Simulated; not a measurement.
# Ni2Te2, PBE +U: a self-consistent calculation at fixed positions

Program: an electronic-structure code (development build), plane waves with its own PAW datasets. The cell is a known structure type with other elements put in, at an estimated volume. It was generated, and needn't be a real material.

## Input

Lengths are in Å, energies in eV and positions fractional. Keys for the starting density, mixing and convergence are left out.

```yaml
crystal:
  lattice:
    - [2.85142384, 2.85142384, 0.0]
    - [-2.85142384, 2.85142384, 0.0]
    - [0.0, 0.0, 5.70284768]
  atoms:
    - { symbol: Ni, position: [0.0, 0.0, 0.0], spin: 2.0 }
    - { symbol: Ni, position: [0.5, 0.5, 0.5], spin: 2.0 }
    - { symbol: Te, position: [0.0, 0.0, 0.5] }
    - { symbol: Te, position: [0.5, 0.5, 0.0] }
kpoints:
  mp_grid: { grid: [5, 5, 3], shift: [0.0, 0.0, 0.0] }
magnetization:
  spin_polarized: true
scf:
  occupations: { method: gaussian, width: 0.0126 }
hamiltonian:
  pseudopotentials: { kind: paw }
  xc: pbe
  hubbard:
    projectors: all-electron-ortho-atomic
    sites: [{ species: Ni, l: d, u_eff: 2.81 }]
basis:
  ecutwfc: 420
```

## Result

- Free energy: -25636.5974 eV per cell, -6409.1493 eV per atom (its zero depends on the PAW datasets)
- Energy extrapolated to zero smearing: -25636.5972 eV per cell
- Valence electrons: 68
- k-points at the start of the run: 38 (the crystal's symmetry wasn't imposed)
- Spin: collinear
- Total spin moment of the cell: about 1.6 μB

Electrons near each atom are the smooth valence density's integral over a sphere (radii in Å: Ni 1.38, Te 1.40). The spheres may overlap, only waves up to 11 Å⁻¹ are summed, and the values aren't ionic charges. The spin moments are the program's own, from other spheres that don't overlap.

| Atom | Electrons | Spin moment, μB |
|---|---|---|
| Ni 1 | 17.18 | 0.85 |
| Ni 2 | 17.18 | 0.85 |
| Te 3 | 13.92 | -0.05 |
| Te 4 | 13.92 | -0.05 |

Long-wave Fourier components of the smooth valence density, as the integral over the cell of the density times exp(-iG·r), in electrons:

| h k l | d, Å | Re | Im |
|---|---|---|---|
| 0 1 1 | 3.292 | 8.11 | 0.00 |
| 0 1 -1 | 3.292 | 8.11 | 0.00 |
| 1 0 1 | 3.292 | 8.11 | 0.00 |
| 1 0 -1 | 3.292 | 8.11 | 0.00 |
| 0 0 2 | 2.851 | 44.2 | 0.00 |
| 1 1 0 | 2.851 | 44.4 | 0.00 |
| 1 -1 0 | 2.851 | 44.2 | 0.00 |
| 0 2 0 | 2.016 | 33.3 | 0.00 |
| 1 1 2 | 2.016 | 33.3 | 0.00 |
| 1 1 -2 | 2.016 | 33.3 | 0.00 |
| 1 -1 2 | 2.016 | 33.2 | 0.00 |
| 1 -1 -2 | 2.016 | 33.2 | 0.00 |
| 2 0 0 | 2.016 | 33.3 | 0.00 |
| 0 1 3 | 1.720 | 8.64 | 0.00 |

This state isn't known to be the ground state.
